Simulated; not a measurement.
# Ba2S6Ti2, PBE: a self-consistent calculation at fixed positions

Program: an electronic-structure code (development build), plane waves with its own PAW datasets. The cell is strained, with displaced atoms. It was generated, and needn't be a real material.

## Input

Lengths are in Å, energies in eV and positions fractional. Keys for the starting density, mixing and convergence are left out.

```yaml
crystal:
  lattice:
    - [6.764731, 0.012576, 0.093705]
    - [-3.371474, 5.87678, -0.015902]
    - [0.080116, 0.030556, 5.661378]
  atoms:
    - { symbol: Ba, position: [0.672893, 0.342713, 0.250269] }
    - { symbol: Ba, position: [0.323708, 0.690861, 0.741981] }
    - { symbol: S, position: [0.159034, 0.830919, 0.253982] }
    - { symbol: S, position: [0.329152, 0.135322, 0.726542] }
    - { symbol: S, position: [0.156152, 0.311049, 0.266184] }
    - { symbol: S, position: [0.846713, 0.168968, 0.744926] }
    - { symbol: S, position: [0.665811, 0.834729, 0.236459] }
    - { symbol: S, position: [0.842988, 0.649986, 0.747417] }
    - { symbol: Ti, position: [0.991936, 0.025858, 0.47006] }
    - { symbol: Ti, position: [0.986989, 0.001961, 0.974509] }
kpoints:
  mp_grid: { grid: [3, 3, 3], shift: [0.5, 0.0, 0.5] }
magnetization:
  spin_polarized: false
scf:
  occupations: { method: fermi_dirac }
  lower_state_search: "off"
hamiltonian:
  pseudopotentials: { kind: paw }
  xc: pbe
basis:
  ecutwfc: 420
```

## Result

- Free energy: -22326.5234 eV per cell, -2232.6523 eV per atom (its zero depends on the PAW datasets)
- Energy extrapolated to zero smearing: -22326.5109 eV per cell
- Valence electrons: 80
- k-points at the start of the run: 14
- Spin: not polarised

Electrons near each atom are the smooth valence density's integral over a sphere (radii in Å: Ba 1.40, S 1.32, Ti 1.40). The spheres may overlap, only waves up to 11 Å⁻¹ are summed, and the values aren't ionic charges.

| Atom | Electrons |
|---|---|
| Ba 1 | 7.31 |
| Ba 2 | 7.33 |
| S 3 | 5.34 |
| S 4 | 5.37 |
| S 5 | 5.61 |
| S 6 | 5.51 |
| S 7 | 5.42 |
| S 8 | 5.32 |
| Ti 9 | 11.61 |
| Ti 10 | 11.24 |

Long-wave Fourier components of the smooth valence density, as the integral over the cell of the density times exp(-iG·r), in electrons:

| h k l | d, Å | Re | Im |
|---|---|---|---|
| 0 1 0 | 5.883 | 19.6 | -1.02 |
| 1 0 0 | 5.872 | 20.0 | 1.11 |
| 1 -1 0 | 5.854 | 16.0 | 1.23 |
| 0 0 1 | 5.660 | -1.48 | -0.26 |
| 1 0 1 | 4.136 | 3.05 | 1.65 |
| 1 -1 1 | 4.108 | -1.15 | -3.12 |
| 0 1 1 | 4.100 | -3.15 | 2.61 |
| 0 1 -1 | 4.057 | 3.30 | 1.72 |
| 1 -1 -1 | 4.031 | 1.45 | 1.70 |
| 1 0 -1 | 4.016 | -3.24 | 1.50 |
| 1 1 0 | 3.398 | 17.7 | -2.80 |
| 1 -2 0 | 3.388 | 16.7 | 6.29 |
| 2 -1 0 | 3.381 | 17.1 | 4.47 |
| 1 1 1 | 2.943 | 0.48 | 1.34 |

This state isn't known to be the ground state.
